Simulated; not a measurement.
# Sb2Eu2Ru2F2, r2SCAN: a self-consistent calculation at fixed positions

Program: an electronic-structure code (development build), plane waves with its own PAW datasets. The cell is a known structure type with other elements put in, then strained and with its atoms displaced. It was generated, and needn't be a real material.

## Input

Lengths are in Å, energies in eV and positions fractional. Keys for the starting density, mixing and convergence are left out.

```yaml
crystal:
  lattice:
    - [4.34604, -0.026649, 0.001405]
    - [-0.026649, 4.340638, -0.000625]
    - [0.003074, -0.001367, 9.253902]
  atoms:
    - { symbol: Sb, position: [0.994168, 0.500221, 0.304822] }
    - { symbol: Sb, position: [0.522905, 0.010993, 0.679146] }
    - { symbol: Eu, position: [0.515581, 0.964423, 0.119701] }
    - { symbol: Eu, position: [0.010376, 0.477508, 0.873315] }
    - { symbol: Ru, position: [0.027633, 0.009283, 0.491975] }
    - { symbol: Ru, position: [0.461862, 0.487861, 0.510929] }
    - { symbol: F, position: [0.505287, 0.49456, 0.000767] }
    - { symbol: F, position: [0.003284, 0.017638, 0.007512] }
kpoints:
  mp_grid: { grid: [4, 4, 2], shift: [0.0, 0.5, 0.0] }
magnetization:
  spin_polarized: false
scf:
  occupations: { method: fermi_dirac, width: 0.0209 }
  lower_state_search: standard
hamiltonian:
  pseudopotentials: { kind: paw }
  xc: r2scan
basis:
  ecutwfc: 500
```

## Result

- Free energy: -43951.5081 eV per cell, -5493.9385 eV per atom (its zero depends on the PAW datasets)
- Energy extrapolated to zero smearing: -43951.4910 eV per cell
- Valence electrons: 110
- k-points at the start of the run: 16
- Spin: not polarised

Electrons near each atom are the smooth valence density's integral over a sphere (radii in Å: Sb 1.40, Eu 1.40, Ru 1.40, F 0.96). The spheres may overlap, only waves up to 11 Å⁻¹ are summed, and the values aren't ionic charges.

| Atom | Electrons |
|---|---|
| Sb 1 | 13.17 |
| Sb 2 | 13.23 |
| Eu 3 | 14.71 |
| Eu 4 | 14.69 |
| Ru 5 | 14.90 |
| Ru 6 | 14.93 |
| F 7 | 6.76 |
| F 8 | 6.76 |

Long-wave Fourier components of the smooth valence density, as its integral over the cell times exp(-iG·r), in electrons:

| h k l | d, Å | Re | Im |
|---|---|---|---|
| 0 0 1 | 9.254 | -5.04 | -0.14 |
| 0 0 2 | 4.627 | 22.1 | -2.79 |
| 1 0 0 | 4.346 | 0.32 | -2.57 |
| 0 1 0 | 4.340 | -0.25 | -2.35 |
| 1 0 1 | 3.935 | 0.84 | -0.61 |
| 1 0 -1 | 3.933 | 0.03 | 9.48 |
| 0 1 -1 | 3.930 | -4.49 | -0.27 |
| 0 1 1 | 3.929 | 2.84 | 3.79 |
| 1 0 2 | 3.169 | 0.18 | 29.8 |
| 1 0 -2 | 3.167 | -4.37 | -40.0 |
| 0 1 -2 | 3.166 | -0.87 | 29.2 |
| 0 1 2 | 3.165 | 5.25 | -32.5 |
| 1 -1 0 | 3.090 | -6.58 | 6.11 |
| 0 0 3 | 3.085 | -5.19 | 1.34 |

This state isn't known to be the ground state.
